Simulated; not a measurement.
# NaCrSe2, PBE with spin-orbit coupling: a self-consistent calculation at fixed positions

Program: an electronic-structure code (development build), plane waves with its own PAW datasets. The cell is strained, with displaced atoms. It was generated, and needn't be a real material.

## Input

Lengths are in Å, energies in eV and positions fractional. Keys for the starting density, mixing and convergence are left out.

```yaml
crystal:
  lattice:
    - [1.770975, 3.169736, -0.101482]
    - [-1.860327, 3.221323, 0.034302]
    - [-0.21563, -2.200455, 6.90274]
  atoms:
    - { symbol: Na, position: [0.468774, 0.520851, 0.501083] }
    - { symbol: Cr, position: [0.991175, 0.00285, 0.016913], spin: 3, spin_axis: [-0.02975, -0.30359, 0.95234] }
    - { symbol: Se, position: [0.236635, 0.346343, 0.799644] }
    - { symbol: Se, position: [0.737791, 0.764996, 0.217694] }
kpoints:
  mp_grid: { grid: [6, 6, 3], shift: [0.0, 0.5, 0.5] }
magnetization:
  noncollinear: true
  spin_orbit: true
scf:
  occupations: { method: fermi_dirac }
hamiltonian:
  pseudopotentials: { kind: paw_fr }
  xc: pbe
basis:
  ecutwfc: 420
```

## Result

- Free energy: -15805.6849 eV per cell, -3951.4212 eV per atom (its zero depends on the PAW datasets)
- Energy extrapolated to zero smearing: -15805.6806 eV per cell
- Valence electrons: 55
- k-points at the start of the run: 108
- Spin: spinor wavefunctions
- Total spin moment of the cell: about (-0.2, -0.4, 3.0) μB

Electrons near each atom are the smooth valence density's integral over a sphere (radii in Å: Na 1.40, Cr 1.40, Se 1.40). The spheres may overlap, only waves up to 11 Å⁻¹ are summed, and the values aren't ionic charges. The spin moments are the program's own, under a smooth weight round each atom that overlaps its neighbours', so an atom can show some of a neighbour's spin and they needn't add up to the total.

| Atom | Electrons | Spin moment (x, y, z), μB |
|---|---|---|
| Na 1 | 8.34 | 0.00, 0.00, 0.00 |
| Cr 2 | 13.28 | -0.15, -0.34, 2.66 |
| Se 3 | 15.13 | 0.00, 0.00, -0.02 |
| Se 4 | 15.20 | 0.00, 0.00, 0.00 |

Long-wave Fourier components of the smooth valence density, as the integral over the cell of the density times exp(-iG·r), in electrons:

| h k l | d, Å | Re | Im |
|---|---|---|---|
| 0 0 1 | 6.865 | 11.9 | -1.69 |
| 0 0 2 | 3.433 | -3.65 | 0.02 |
| 0 1 0 | 3.180 | -2.45 | 2.68 |
| 1 1 -1 | 3.167 | 2.67 | 0.90 |
| 1 0 0 | 3.045 | 2.97 | -0.77 |
| 1 0 -1 | 3.042 | -5.26 | 0.00 |
| 1 1 0 | 3.032 | -4.46 | 6.50 |
| 0 1 -1 | 3.004 | -4.99 | 6.41 |
| 0 1 1 | 2.780 | 31.8 | -9.07 |
| 1 1 -2 | 2.742 | 34.4 | -0.45 |
| 1 0 1 | 2.580 | 33.4 | 1.22 |
| 1 0 -2 | 2.577 | -7.49 | -0.90 |
| 1 1 1 | 2.497 | -6.74 | 2.08 |
| 0 1 -2 | 2.460 | -2.78 | 3.46 |

This state isn't known to be the ground state.
